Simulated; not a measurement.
# I6Ho2, r2SCAN: a self-consistent calculation at fixed positions

Program: an electronic-structure code (development build), plane waves with its own PAW datasets. The cell is a known structure type with other elements put in, at an estimated volume. It was generated, and needn't be a real material.

## Input

Lengths are in Å, energies in eV and positions fractional. Keys for the starting density, mixing and convergence are left out.

```yaml
crystal:
  lattice:
    - [4.418706, 0.0, 0.0]
    - [2.209353, -7.149047, 0.0]
    - [0.0, 0.0, -10.2087]
  atoms:
    - { symbol: I, position: [0.3571, 0.2858, 0.9354] }
    - { symbol: I, position: [0.6429, 0.7142, 0.4354] }
    - { symbol: I, position: [0.6429, 0.7142, 0.0646] }
    - { symbol: I, position: [0.3571, 0.2858, 0.5646] }
    - { symbol: I, position: [0.0812, 0.8376, 0.75] }
    - { symbol: I, position: [0.9188, 0.1624, 0.25] }
    - { symbol: Ho, position: [0.7439, 0.5122, 0.75] }
    - { symbol: Ho, position: [0.2561, 0.4878, 0.25] }
kpoints:
  mp_grid: { grid: [4, 3, 2], shift: [0.0, 0.5, 0.5] }
magnetization:
  spin_polarized: false
scf:
  occupations: { method: methfessel_paxton, width: 0.0137 }
hamiltonian:
  pseudopotentials: { kind: paw }
  xc: r2scan
basis:
  ecutwfc: 500
```

## Result

- Free energy: -67834.6471 eV per cell, -8479.3309 eV per atom (its zero depends on the PAW datasets)
- Energy extrapolated to zero smearing: -67834.6470 eV per cell
- Valence electrons: 144
- k-points at the start of the run: 12 (the crystal's symmetry wasn't imposed)
- Spin: not polarised

Electrons near each atom are the smooth valence density's integral over a sphere (radii in Å: I 1.40, Ho 1.40). The spheres may overlap, only waves up to 11 Å⁻¹ are summed, and the values aren't ionic charges.

| Atom | Electrons |
|---|---|
| I 1 | 15.08 |
| I 2 | 15.08 |
| I 3 | 15.08 |
| I 4 | 15.08 |
| I 5 | 15.09 |
| I 6 | 15.09 |
| Ho 7 | 18.64 |
| Ho 8 | 18.64 |

Long-wave Fourier components of the smooth valence density, as the integral over the cell of the density times exp(-iG·r), in electrons:

| h k l | d, Å | Re | Im |
|---|---|---|---|
| 0 1 0 | 7.149 | -35.1 | 0.00 |
| 0 1 1 | 5.856 | -5.22 | -0.01 |
| 0 1 -1 | 5.856 | 5.22 | -0.01 |
| 0 0 2 | 5.104 | -24.0 | 0.02 |
| 1 0 0 | 4.222 | -10.8 | 0.00 |
| 1 1 0 | 4.222 | -10.8 | 0.00 |
| 0 1 2 | 4.154 | 10.9 | -0.01 |
| 0 1 -2 | 4.154 | 10.9 | 0.01 |
| 1 0 1 | 3.901 | -3.90 | 0.00 |
| 1 0 -1 | 3.901 | 3.90 | 0.00 |
| 1 1 1 | 3.901 | 3.90 | 0.00 |
| 1 1 -1 | 3.901 | -3.90 | 0.00 |
| 0 2 0 | 3.575 | -22.6 | 0.00 |
| 0 2 1 | 3.374 | -23.0 | 0.00 |

This state isn't known to be the ground state. Spin polarisation was switched off, and a magnetic state may lie much lower.
